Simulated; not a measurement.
# Pt2H8K4W, PBE +U: a self-consistent calculation at fixed positions

Program: an electronic-structure code (development build), plane waves with its own PAW datasets. The cell is a crystal's, with a point defect. It was generated, and needn't be a real material.

## Input

Lengths are in Å, energies in eV and positions fractional. Keys for the starting density, mixing and convergence are left out.

```yaml
crystal:
  lattice:
    - [5.422596, 0.145528, -0.017391]
    - [0.145528, 5.649225, -0.014298]
    - [-0.025189, -0.020709, 8.544231]
  atoms:
    - { symbol: Pt, position: [0.00128, 0.98244, 3.7e-05] }
    - { symbol: Pt, position: [0.512661, 0.505689, 0.506583] }
    - { symbol: H, position: [0.212142, 0.201498, 0.012254] }
    - { symbol: H, position: [0.262918, 0.707499, 0.49636] }
    - { symbol: H, position: [0.81004, 0.806391, 0.016019] }
    - { symbol: H, position: [0.696423, 0.297988, 0.519986] }
    - { symbol: H, position: [0.016373, 0.999399, 0.197828] }
    - { symbol: H, position: [0.500543, 0.512424, 0.699736] }
    - { symbol: H, position: [0.495289, 0.488558, 0.308675] }
    - { symbol: H, position: [0.002481, 0.996643, 0.793764] }
    - { symbol: K, position: [0.985547, 0.511272, 0.25396] }
    - { symbol: K, position: [0.979378, 0.509968, 0.737398] }
    - { symbol: K, position: [0.504306, 0.99344, 0.249841] }
    - { symbol: K, position: [0.532173, 0.987974, 0.744296] }
    - { symbol: W, position: [0.482477, 0.507201, 0.071598], spin: 1.0 }
kpoints:
  mp_grid: { grid: [4, 3, 2], shift: [0.5, 0.0, 0.0] }
magnetization:
  spin_polarized: true
scf:
  occupations: { method: fermi_dirac, width: 0.0142 }
hamiltonian:
  pseudopotentials: { kind: paw }
  xc: pbe
  hubbard:
    sites: [{ species: W, l: d, u_eff: 2.82 }]
    projectors: all-electron-ortho-atomic
total_charge: -1
basis:
  ecutwfc: 420
```

## Result

- Free energy: -41699.1970 eV per cell, -2779.9465 eV per atom (its zero depends on the PAW datasets)
- Energy extrapolated to zero smearing: -41699.1960 eV per cell
- Valence electrons: 95
- k-points at the start of the run: 12
- Spin: collinear
- Total spin moment of the cell: about 5.2 μB

Electrons near each atom are the smooth valence density's integral over a sphere (radii in Å: Pt 1.40, H 0.66, K 1.40, W 1.40). The spheres may overlap, only waves up to 11 Å⁻¹ are summed, and the values aren't ionic charges. The spin moments are the program's own, from other spheres that don't overlap.

| Atom | Electrons | Spin moment, μB |
|---|---|---|
| Pt 1 | 17.35 | 0.03 |
| Pt 2 | 17.45 | 0.01 |
| H 3 | 0.67 | 0.00 |
| H 4 | 0.68 | 0.00 |
| H 5 | 0.83 | 0.00 |
| H 6 | 0.81 | 0.00 |
| H 7 | 0.69 | 0.01 |
| H 8 | 0.70 | 0.01 |
| H 9 | 0.72 | 0.01 |
| H 10 | 0.67 | 0.00 |
| K 11 | 7.92 | 0.04 |
| K 12 | 7.87 | 0.00 |
| K 13 | 7.91 | 0.04 |
| K 14 | 7.87 | 0.00 |
| W 15 | 12.19 | 1.89 |

Eigenvalues of the Hubbard occupation matrices (spin up; spin down):

- W 15 5d: 0.93 0.94 0.96 0.98 0.98; 0.01 0.01 0.02 0.06 0.09

Long-wave Fourier components of the smooth valence density, as its integral over the cell times exp(-iG·r), in electrons:

| h k l | d, Å | Re | Im |
|---|---|---|---|
| 0 0 1 | 8.544 | 10.5 | -4.94 |
| 0 1 0 | 5.643 | -11.6 | 4.70 |
| 1 0 0 | 5.417 | -11.0 | 2.86 |
| 0 1 -1 | 4.719 | 22.2 | -2.49 |
| 0 1 1 | 4.699 | 22.2 | 5.30 |
| 1 0 -1 | 4.587 | 23.2 | -6.34 |
| 1 0 1 | 4.563 | 18.8 | 1.50 |
| 0 0 2 | 4.272 | 9.01 | -10.7 |
| 1 1 0 | 4.015 | 15.2 | 0.85 |
| 1 -1 0 | 3.809 | 14.6 | -1.16 |
| 1 1 -1 | 3.644 | 6.11 | 6.26 |
| 1 1 1 | 3.623 | 5.75 | 0.23 |
| 1 -1 -1 | 3.480 | 11.6 | 3.52 |
| 1 -1 1 | 3.478 | 10.7 | -2.56 |

This state isn't known to be the ground state.
